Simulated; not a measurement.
# Sb6N10, r2SCAN: a self-consistent calculation at fixed positions

Program: an electronic-structure code (development build), plane waves with its own PAW datasets. The cell is a known structure type with other elements put in, at an estimated volume. It was generated, and needn't be a real material.

## Input

Lengths are in Å, energies in eV and positions fractional. Keys for the starting density, mixing and convergence are left out.

```yaml
crystal:
  lattice:
    - [4.438308, 3.18868, 0.0]
    - [4.438308, -3.18868, 0.0]
    - [-0.079084, -3.18868, -9.013884]
  atoms:
    - { symbol: Sb, position: [0.5182, 0.4818, 0.0] }
    - { symbol: Sb, position: [0.9818, 0.5182, 0.5] }
    - { symbol: Sb, position: [0.027, 0.936, 0.691] }
    - { symbol: Sb, position: [0.127, 0.336, 0.191] }
    - { symbol: Sb, position: [0.4614, 0.0726, 0.804] }
    - { symbol: Sb, position: [0.3766, 0.6574, 0.304] }
    - { symbol: "N", position: [0.737, 0.012, 0.731] }
    - { symbol: "N", position: [0.243, 0.006, 0.231] }
    - { symbol: "N", position: [0.02, 0.788, 0.55] }
    - { symbol: "N", position: [0.838, 0.47, 0.05] }
    - { symbol: "N", position: [0.423, 0.251, 0.934] }
    - { symbol: "N", position: [0.685, 0.489, 0.434] }
    - { symbol: "N", position: [0.346, 0.791, 0.853] }
    - { symbol: "N", position: [0.144, 0.493, 0.353] }
    - { symbol: "N", position: [0.143, 0.221, 0.652] }
    - { symbol: "N", position: [0.373, 0.491, 0.152] }
kpoints:
  mp_grid: { grid: [4, 4, 2], shift: [0.5, 0.5, 0.0] }
magnetization:
  spin_polarized: false
scf:
  occupations: { method: fermi_dirac }
  lower_state_search: "off"
hamiltonian:
  pseudopotentials: { kind: paw }
  xc: r2scan
basis:
  ecutwfc: 500
```

## Result

- Free energy: -42812.6241 eV per cell, -2675.7890 eV per atom (its zero depends on the PAW datasets)
- Energy extrapolated to zero smearing: -42812.6241 eV per cell
- Valence electrons: 140
- k-points at the start of the run: 16
- Spin: not polarised

Electrons near each atom are the smooth valence density's integral over a sphere (radii in Å: Sb 1.40, N 1.02). The spheres may overlap, only waves up to 11 Å⁻¹ are summed, and the values aren't ionic charges.

| Atom | Electrons |
|---|---|
| Sb 1 | 15.51 |
| Sb 2 | 15.51 |
| Sb 3 | 15.29 |
| Sb 4 | 15.29 |
| Sb 5 | 15.03 |
| Sb 6 | 15.03 |
| N 7 | 5.60 |
| N 8 | 5.60 |
| N 9 | 5.60 |
| N 10 | 5.60 |
| N 11 | 5.58 |
| N 12 | 5.58 |
| N 13 | 5.52 |
| N 14 | 5.52 |
| N 15 | 5.59 |
| N 16 | 5.59 |

Long-wave Fourier components of the smooth valence density, as its integral over the cell times exp(-iG·r), in electrons:

| h k l | d, Å | Re | Im |
|---|---|---|---|
| 0 1 0 | 4.985 | -20.2 | -3.25 |
| 1 0 -1 | 4.985 | -20.2 | -3.25 |
| 0 1 1 | 4.971 | -0.80 | 27.3 |
| 1 0 0 | 4.971 | 0.80 | -27.3 |
| 0 0 2 | 4.507 | -12.2 | -1.65 |
| 1 1 -1 | 3.996 | 19.2 | -1.00 |
| 1 1 1 | 3.968 | -5.63 | -3.36 |
| 0 1 -1 | 3.933 | -1.60 | -54.8 |
| 1 0 -2 | 3.933 | 1.60 | 54.8 |
| 0 1 2 | 3.913 | -46.7 | -2.81 |
| 1 0 1 | 3.913 | -46.7 | -2.81 |
| 1 -1 -1 | 3.189 | -10.7 | 0.00 |
| 1 -1 0 | 3.006 | 2.14 | -2.20 |
| 1 -1 -2 | 3.006 | -2.14 | -2.20 |

This state isn't known to be the ground state.
